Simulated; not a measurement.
# Ti2Cd, PBE with spin-orbit coupling: a self-consistent calculation at fixed positions

Program: an electronic-structure code (development build), plane waves with its own PAW datasets. The cell is strained, with displaced atoms. It was generated, and needn't be a real material.

## Input

Lengths are in Å, energies in eV and positions fractional. Keys for the starting density, mixing and convergence are left out.

```yaml
crystal:
  lattice:
    - [0.035568, 2.860579, -0.021249]
    - [2.934119, 0.035568, -6.9e-05]
    - [1.485005, 1.497841, -6.970329]
  atoms:
    - { symbol: Ti, position: [0.352783, 0.322443, 0.325055], spin: 1, spin_axis: [0.20392, 0.20568, -0.95714] }
    - { symbol: Ti, position: [0.768047, 0.786898, 0.62189], spin: 1, spin_axis: [0.20392, 0.20568, -0.95714] }
    - { symbol: Cd, position: [0.872658, 0.979987, 0.983435] }
kpoints:
  mp_grid: { grid: [6, 6, 3], shift: [0.0, 0.0, 0.5] }
magnetization:
  noncollinear: true
  spin_orbit: true
scf:
  occupations: { method: fermi_dirac }
hamiltonian:
  pseudopotentials: { kind: paw_fr }
  xc: pbe
basis:
  ecutwfc: 420
```

## Result

- Free energy: -13256.4036 eV per cell, -4418.8012 eV per atom (its zero depends on the PAW datasets)
- Energy extrapolated to zero smearing: -13256.3583 eV per cell
- Valence electrons: 44
- k-points at the start of the run: 108
- Spin: spinor wavefunctions, with every site's spin moment under 0.01 μB

Electrons near each atom are the smooth valence density's integral over a sphere (radii in Å: Ti 1.40, Cd 1.40). The spheres may overlap, only waves up to 11 Å⁻¹ are summed, and the values aren't ionic charges.

| Atom | Electrons |
|---|---|
| Ti 1 | 10.84 |
| Ti 2 | 10.82 |
| Cd 3 | 18.87 |

Long-wave Fourier components of the smooth valence density, as its integral over the cell times exp(-iG·r), in electrons:

| h k l | d, Å | Re | Im |
|---|---|---|---|
| 0 0 1 | 6.959 | 5.58 | -0.23 |
| 0 0 2 | 3.480 | 10.1 | 1.57 |
| 0 1 0 | 2.870 | 11.5 | 2.14 |
| 0 1 1 | 2.870 | 2.65 | 4.78 |
| 1 0 1 | 2.809 | -0.32 | 11.9 |
| 1 0 0 | 2.793 | 5.61 | 10.5 |
| 0 1 -1 | 2.480 | 20.7 | -4.88 |
| 0 1 2 | 2.479 | 22.9 | 3.66 |
| 1 0 2 | 2.450 | 18.1 | 9.11 |
| 1 0 -1 | 2.419 | 18.1 | 1.50 |
| 0 0 3 | 2.320 | 19.7 | 8.47 |
| 1 1 1 | 2.073 | 12.2 | 3.69 |
| 1 -1 0 | 2.023 | 17.0 | 5.48 |
| 0 1 -2 | 2.019 | 2.25 | 4.86 |

This state isn't known to be the ground state.
